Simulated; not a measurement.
# CuAgF3, a composed functional: a self-consistent calculation at fixed positions

Program: an electronic-structure code (development build), plane waves with its own PAW datasets. The cell is a known structure type with other elements put in, at an estimated volume. It was generated, and needn't be a real material.

## Input

Lengths are in Å, energies in eV and positions fractional. Keys for the starting density, mixing and convergence are left out.

```yaml
crystal:
  lattice:
    - [3.830841, 0.0, 0.0]
    - [0.0, 3.830841, 0.0]
    - [0.0, 0.0, 3.830841]
  atoms:
    - { symbol: Cu, position: [0.5, 0.5, 0.5], spin: 1.0 }
    - { symbol: Ag, position: [0.0, 0.0, 0.0], spin: 0.0 }
    - { symbol: F, position: [0.5, 0.5, 0.0], spin: 0.0 }
    - { symbol: F, position: [0.0, 0.5, 0.5], spin: 0.0 }
    - { symbol: F, position: [0.5, 0.0, 0.5], spin: 0.0 }
kpoints:
  mp_grid: { grid: [5, 5, 5], shift: [0, 0, 0] }
magnetization:
  spin_polarized: true
scf:
  occupations: { method: fermi_dirac, width: 0.0225 }
hamiltonian:
  pseudopotentials: { kind: paw }
  xc:
    exchange: pbe
    correlation: pbe
    exx: { coeff: 0.208, omega: 0.159 }
basis:
  ecutwfc: 420
```

## Result

- Free energy: -16639.5942 eV per cell, -3327.9188 eV per atom (its zero depends on the PAW datasets)
- Energy extrapolated to zero smearing: -16639.5934 eV per cell
- Valence electrons: 59
- k-points at the start of the run: 10
- Spin: collinear
- Total spin moment of the cell: about 0.2 μB

Electrons near each atom are the smooth valence density's integral over a sphere (radii in Å: Cu 1.40, Ag 1.40, F 0.96). The spheres may overlap, only waves up to 11 Å⁻¹ are summed, and the values aren't ionic charges. The spin moments are the program's own, from other spheres that don't overlap.

| Atom | Electrons | Spin moment, μB |
|---|---|---|
| Cu 1 | 19.54 | 0.14 |
| Ag 2 | 17.77 | 0.00 |
| F 3 | 6.76 | 0.01 |
| F 4 | 6.76 | 0.01 |
| F 5 | 6.76 | 0.01 |

Long-wave Fourier components of the smooth valence density, as its integral over the cell times exp(-iG·r), in electrons:

| h k l | d, Å | Re | Im |
|---|---|---|---|
| 0 0 1 | 3.831 | -7.26 | 0.00 |
| 0 1 0 | 3.831 | -7.26 | 0.00 |
| 1 0 0 | 3.831 | -7.26 | 0.00 |
| 0 1 1 | 2.709 | 20.4 | 0.00 |
| 0 1 -1 | 2.709 | 20.4 | 0.00 |
| 1 0 1 | 2.709 | 20.4 | 0.00 |
| 1 0 -1 | 2.709 | 20.4 | 0.00 |
| 1 1 0 | 2.709 | 20.4 | 0.00 |
| 1 -1 0 | 2.709 | 20.4 | 0.00 |
| 1 1 1 | 2.212 | 10.7 | 0.00 |
| 1 1 -1 | 2.212 | 10.7 | 0.00 |
| 1 -1 1 | 2.212 | 10.7 | 0.00 |
| 1 -1 -1 | 2.212 | 10.7 | 0.00 |
| 0 0 2 | 1.915 | 30.5 | 0.00 |

This state isn't known to be the ground state.
